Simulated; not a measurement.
# Cl6Cs2KY, PBEsol: a self-consistent calculation at fixed positions

Program: an electronic-structure code (development build), plane waves with its own PAW datasets. The cell is a known structure type with other elements put in, at an estimated volume. It was generated, and needn't be a real material.

## Input

Lengths are in Å, energies in eV and positions fractional. Keys for the starting density, mixing and convergence are left out.

```yaml
crystal:
  lattice:
    - [0.0, 5.407412, 5.407412]
    - [5.407412, 0.0, 5.407412]
    - [5.407412, 5.407412, 0.0]
  atoms:
    - { symbol: Cl, position: [0.75, 0.25, 0.25] }
    - { symbol: Cl, position: [0.25, 0.75, 0.25] }
    - { symbol: Cl, position: [0.25, 0.75, 0.75] }
    - { symbol: Cl, position: [0.75, 0.25, 0.75] }
    - { symbol: Cl, position: [0.25, 0.25, 0.75] }
    - { symbol: Cl, position: [0.75, 0.75, 0.25] }
    - { symbol: Cs, position: [0.25, 0.25, 0.25] }
    - { symbol: Cs, position: [0.75, 0.75, 0.75] }
    - { symbol: K, position: [0.5, 0.5, 0.5] }
    - { symbol: "Y", position: [0.0, 0.0, 0.0] }
kpoints:
  mp_grid: { grid: [3, 3, 3], shift: [0.0, 0.0, 0.0] }
magnetization:
  spin_polarized: false
scf:
  occupations: { method: fermi_dirac }
  lower_state_search: "off"
hamiltonian:
  pseudopotentials: { kind: paw }
  xc: pbesol
basis:
  ecutwfc: 420
```

## Result

- Free energy: -22868.4256 eV per cell, -2286.8426 eV per atom (its zero depends on the PAW datasets)
- Energy extrapolated to zero smearing: -22868.4256 eV per cell
- Valence electrons: 80
- k-points at the start of the run: 4
- Spin: not polarised

Electrons near each atom are the smooth valence density's integral over a sphere (radii in Å: Cl 1.28, Cs 1.40, K 1.40, Y 1.40). The spheres may overlap, only waves up to 11 Å⁻¹ are summed, and the values aren't ionic charges.

| Atom | Electrons |
|---|---|
| Cl 1 | 6.22 |
| Cl 2 | 6.22 |
| Cl 3 | 6.22 |
| Cl 4 | 6.22 |
| Cl 5 | 6.22 |
| Cl 6 | 6.22 |
| Cs 7 | 6.67 |
| Cs 8 | 6.67 |
| K 9 | 8.05 |
| Y 10 | 8.73 |

Long-wave Fourier components of the smooth valence density, as its integral over the cell times exp(-iG·r), in electrons:

| h k l | d, Å | Re | Im |
|---|---|---|---|
| 0 0 1 | 6.244 | 1.13 | 0.00 |
| 0 1 0 | 6.244 | 1.13 | 0.00 |
| 1 0 0 | 6.244 | 1.13 | 0.00 |
| 1 1 1 | 6.244 | 1.13 | 0.00 |
| 0 1 1 | 5.407 | 14.7 | 0.00 |
| 1 0 1 | 5.407 | 14.7 | 0.00 |
| 1 1 0 | 5.407 | 14.7 | 0.00 |
| 0 1 -1 | 3.824 | 12.1 | 0.00 |
| 1 0 -1 | 3.824 | 12.1 | 0.00 |
| 1 1 2 | 3.824 | 12.1 | 0.00 |
| 1 2 1 | 3.824 | 12.1 | 0.00 |
| 1 -1 0 | 3.824 | 12.1 | 0.00 |
| 2 1 1 | 3.824 | 12.1 | 0.00 |
| 0 1 2 | 3.261 | 0.20 | 0.00 |

This state isn't known to be the ground state.
